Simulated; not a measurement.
# Cr3Ga6, PBE: a self-consistent calculation at fixed positions

Program: an electronic-structure code (development build), plane waves with its own PAW datasets. The cell is a known structure type with other elements put in, at an estimated volume. It was generated, and needn't be a real material.

## Input

Lengths are in Å, energies in eV and positions fractional. Keys for the starting density, mixing and convergence are left out.

```yaml
crystal:
  lattice:
    - [2.266672, 3.925987, 0.0]
    - [-2.266672, 3.925987, 0.0]
    - [0.0, 0.0, 6.510916]
  atoms:
    - { symbol: Cr, position: [0.5, 0.0, 0.8333] }
    - { symbol: Cr, position: [0.0, 0.5, 0.16663] }
    - { symbol: Cr, position: [0.5, 0.5, 0.49997] }
    - { symbol: Ga, position: [0.1667, 0.6666, 0.8333] }
    - { symbol: Ga, position: [0.3334, 0.8333, 0.16663] }
    - { symbol: Ga, position: [0.1667, 0.1667, 0.49997] }
    - { symbol: Ga, position: [0.8333, 0.3334, 0.8333] }
    - { symbol: Ga, position: [0.6666, 0.1667, 0.16663] }
    - { symbol: Ga, position: [0.8333, 0.8333, 0.49997] }
kpoints:
  mp_grid: { grid: [5, 5, 3], shift: [0.0, 0.0, 0.5] }
magnetization:
  spin_polarized: false
scf:
  occupations: { method: fermi_dirac }
  lower_state_search: "off"
hamiltonian:
  pseudopotentials: { kind: paw }
  xc: pbe
basis:
  ecutwfc: 420
```

## Result

- Free energy: -32829.7489 eV per cell, -3647.7499 eV per atom (its zero depends on the PAW datasets)
- Energy extrapolated to zero smearing: -32829.6199 eV per cell
- Valence electrons: 120
- k-points at the start of the run: 10
- Spin: not polarised

Electrons near each atom are the smooth valence density's integral over a sphere (radii in Å: Cr 1.40, Ga 1.40). The spheres may overlap, only waves up to 11 Å⁻¹ are summed, and the values aren't ionic charges.

| Atom | Electrons |
|---|---|
| Cr 1 | 13.70 |
| Cr 2 | 13.70 |
| Cr 3 | 13.70 |
| Ga 4 | 12.57 |
| Ga 5 | 12.57 |
| Ga 6 | 12.57 |
| Ga 7 | 12.57 |
| Ga 8 | 12.57 |
| Ga 9 | 12.57 |

Long-wave Fourier components of the smooth valence density, as its integral over the cell times exp(-iG·r), in electrons:

| h k l | d, Å | Re | Im |
|---|---|---|---|
| 0 1 0 | 3.926 | -0.64 | 0.00 |
| 1 0 0 | 3.926 | -0.64 | 0.00 |
| 1 1 0 | 3.926 | -0.64 | 0.00 |
| 0 1 1 | 3.362 | 0.47 | 0.82 |
| 0 1 -1 | 3.362 | 0.47 | -0.82 |
| 1 0 1 | 3.362 | 0.47 | -0.82 |
| 1 0 -1 | 3.362 | 0.47 | 0.82 |
| 1 1 1 | 3.362 | -0.94 | 0.00 |
| 1 1 -1 | 3.362 | -0.94 | 0.00 |
| 0 1 2 | 2.506 | -0.02 | 0.04 |
| 0 1 -2 | 2.506 | -0.02 | -0.04 |
| 1 0 2 | 2.506 | -0.02 | -0.04 |
| 1 0 -2 | 2.506 | -0.02 | 0.04 |
| 1 1 2 | 2.506 | 0.05 | 0.00 |

This state isn't known to be the ground state.
